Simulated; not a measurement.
# Ni4B4Y3C3, r2SCAN: a self-consistent calculation at fixed positions

Program: an electronic-structure code (development build), plane waves with its own PAW datasets. The cell is disordered. It was generated, and needn't be a real material.

## Input

Lengths are in Å, energies in eV and positions fractional. Keys for the starting density, mixing and convergence are left out.

```yaml
crystal:
  lattice:
    - [6.790224, 0.547244, 0.321353]
    - [0.985397, 5.986551, 0.905509]
    - [-1.315453, 0.457801, 4.477002]
  atoms:
    - { symbol: Ni, position: [0.261599, 0.908448, 0.805371] }
    - { symbol: Ni, position: [0.953597, 0.572699, 0.88923] }
    - { symbol: Ni, position: [0.265848, 0.643044, 0.50635] }
    - { symbol: Ni, position: [0.714177, 0.359413, 0.857345] }
    - { symbol: B, position: [0.974408, 0.151099, 0.771559] }
    - { symbol: B, position: [0.575512, 0.877046, 0.599004] }
    - { symbol: B, position: [0.274725, 0.540676, 0.963549] }
    - { symbol: B, position: [0.977478, 0.376818, 0.451306] }
    - { symbol: "Y", position: [0.597815, 0.606005, 0.261762] }
    - { symbol: C, position: [0.028511, 0.85644, 0.990348] }
    - { symbol: C, position: [0.505219, 0.286711, 0.076416] }
    - { symbol: C, position: [0.462461, 0.118876, 0.74094] }
    - { symbol: "Y", position: [0.234901, 0.147769, 0.238862] }
    - { symbol: "Y", position: [0.867253, 0.943478, 0.38607] }
kpoints:
  mp_grid: { grid: [3, 3, 4], shift: [0.0, 0.0, 0.5] }
magnetization:
  spin_polarized: false
scf:
  occupations: { method: fermi_dirac }
  lower_state_search: "off"
hamiltonian:
  pseudopotentials: { kind: paw }
  xc: r2scan
basis:
  ecutwfc: 500
```

## Result

- Free energy: -36333.8091 eV per cell, -2595.2721 eV per atom (its zero depends on the PAW datasets)
- Energy extrapolated to zero smearing: -36333.7011 eV per cell
- Valence electrons: 129
- k-points at the start of the run: 18
- Spin: not polarised

Electrons near each atom are the smooth valence density's integral over a sphere (radii in Å: Ni 1.38, B 1.15, Y 1.40, C 1.06). The spheres may overlap, only waves up to 11 Å⁻¹ are summed, and the values aren't ionic charges.

| Atom | Electrons |
|---|---|
| Ni 1 | 18.22 |
| Ni 2 | 17.83 |
| Ni 3 | 17.58 |
| Ni 4 | 17.84 |
| B 5 | 2.99 |
| B 6 | 2.64 |
| B 7 | 2.82 |
| B 8 | 2.55 |
| Y 9 | 9.11 |
| C 10 | 3.67 |
| C 11 | 3.64 |
| C 12 | 3.45 |
| Y 13 | 9.19 |
| Y 14 | 9.03 |

Long-wave Fourier components of the smooth valence density, as its integral over the cell times exp(-iG·r), in electrons:

| h k l | d, Å | Re | Im |
|---|---|---|---|
| 1 0 0 | 6.333 | 7.81 | -11.3 |
| 0 1 0 | 5.740 | -12.3 | 13.5 |
| 1 1 0 | 5.085 | 18.6 | -10.7 |
| 0 0 1 | 4.408 | 10.1 | 22.8 |
| 1 0 -1 | 4.233 | 5.86 | 8.12 |
| 0 1 1 | 4.044 | -9.78 | -16.8 |
| 1 -1 0 | 3.730 | -22.9 | -24.9 |
| 1 -1 -1 | 3.490 | -30.3 | 1.93 |
| 1 1 1 | 3.332 | 0.46 | -4.12 |
| 1 1 -1 | 3.329 | -18.3 | -18.8 |
| 2 1 0 | 3.213 | -14.9 | 2.91 |
| 1 0 1 | 3.211 | 8.25 | 20.5 |
| 2 0 0 | 3.166 | -23.4 | 5.89 |
| 0 1 -1 | 3.124 | -3.79 | -9.00 |

This state isn't known to be the ground state.
